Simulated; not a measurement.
# Lu2Mn2P2F2, r2SCAN: a self-consistent calculation at fixed positions

Program: an electronic-structure code (development build), plane waves with its own PAW datasets. The cell is a known structure type with other elements put in, at an estimated volume. It was generated, and needn't be a real material.

## Input

Lengths are in Å, energies in eV and positions fractional. Keys for the starting density, mixing and convergence are left out.

```yaml
crystal:
  lattice:
    - [3.822748, 0.0, 0.0]
    - [0.0, 3.822748, 0.0]
    - [0.0, 0.0, 8.491969]
  atoms:
    - { symbol: Lu, position: [0.5, 0.0, 0.16119] }
    - { symbol: Lu, position: [0.0, 0.5, 0.83881] }
    - { symbol: Mn, position: [0.0, 0.0, 0.5] }
    - { symbol: Mn, position: [0.5, 0.5, 0.5] }
    - { symbol: P, position: [0.0, 0.5, 0.3411] }
    - { symbol: P, position: [0.5, 0.0, 0.6589] }
    - { symbol: F, position: [0.0, 0.0, 0.0] }
    - { symbol: F, position: [0.5, 0.5, 0.0] }
kpoints:
  mp_grid: { grid: [5, 5, 2], shift: [0.0, 0.0, 0.0] }
magnetization:
  spin_polarized: false
scf:
  occupations: { method: fermi_dirac }
  lower_state_search: "off"
hamiltonian:
  pseudopotentials: { kind: paw }
  xc: r2scan
basis:
  ecutwfc: 500
```

## Result

- Free energy: -40441.4174 eV per cell, -5055.1772 eV per atom (its zero depends on the PAW datasets)
- Energy extrapolated to zero smearing: -40441.2856 eV per cell
- Valence electrons: 104
- k-points at the start of the run: 12
- Spin: not polarised

Electrons near each atom are the smooth valence density's integral over a sphere (radii in Å: Lu 1.40, Mn 1.40, P 1.39, F 0.96). The spheres may overlap, only waves up to 11 Å⁻¹ are summed, and the values aren't ionic charges.

| Atom | Electrons |
|---|---|
| Lu 1 | 22.72 |
| Lu 2 | 22.72 |
| Mn 3 | 14.89 |
| Mn 4 | 14.89 |
| P 5 | 4.89 |
| P 6 | 4.89 |
| F 7 | 6.78 |
| F 8 | 6.78 |

Long-wave Fourier components of the smooth valence density, as its integral over the cell times exp(-iG·r), in electrons:

| h k l | d, Å | Re | Im |
|---|---|---|---|
| 0 0 1 | 8.492 | 4.94 | 0.00 |
| 0 0 2 | 4.246 | 16.6 | 0.00 |
| 0 1 1 | 3.486 | 0.00 | -27.4 |
| 0 1 -1 | 3.486 | 0.00 | 27.4 |
| 1 0 1 | 3.486 | 0.00 | 27.4 |
| 1 0 -1 | 3.486 | 0.00 | -27.4 |
| 0 1 2 | 2.841 | 0.00 | -32.6 |
| 0 1 -2 | 2.841 | 0.00 | 32.6 |
| 1 0 2 | 2.841 | 0.00 | 32.6 |
| 1 0 -2 | 2.841 | 0.00 | -32.6 |
| 0 0 3 | 2.831 | -39.4 | 0.00 |
| 1 1 0 | 2.703 | -5.22 | 0.00 |
| 1 -1 0 | 2.703 | -5.22 | 0.00 |
| 1 1 1 | 2.576 | -24.0 | 0.00 |

This state isn't known to be the ground state.
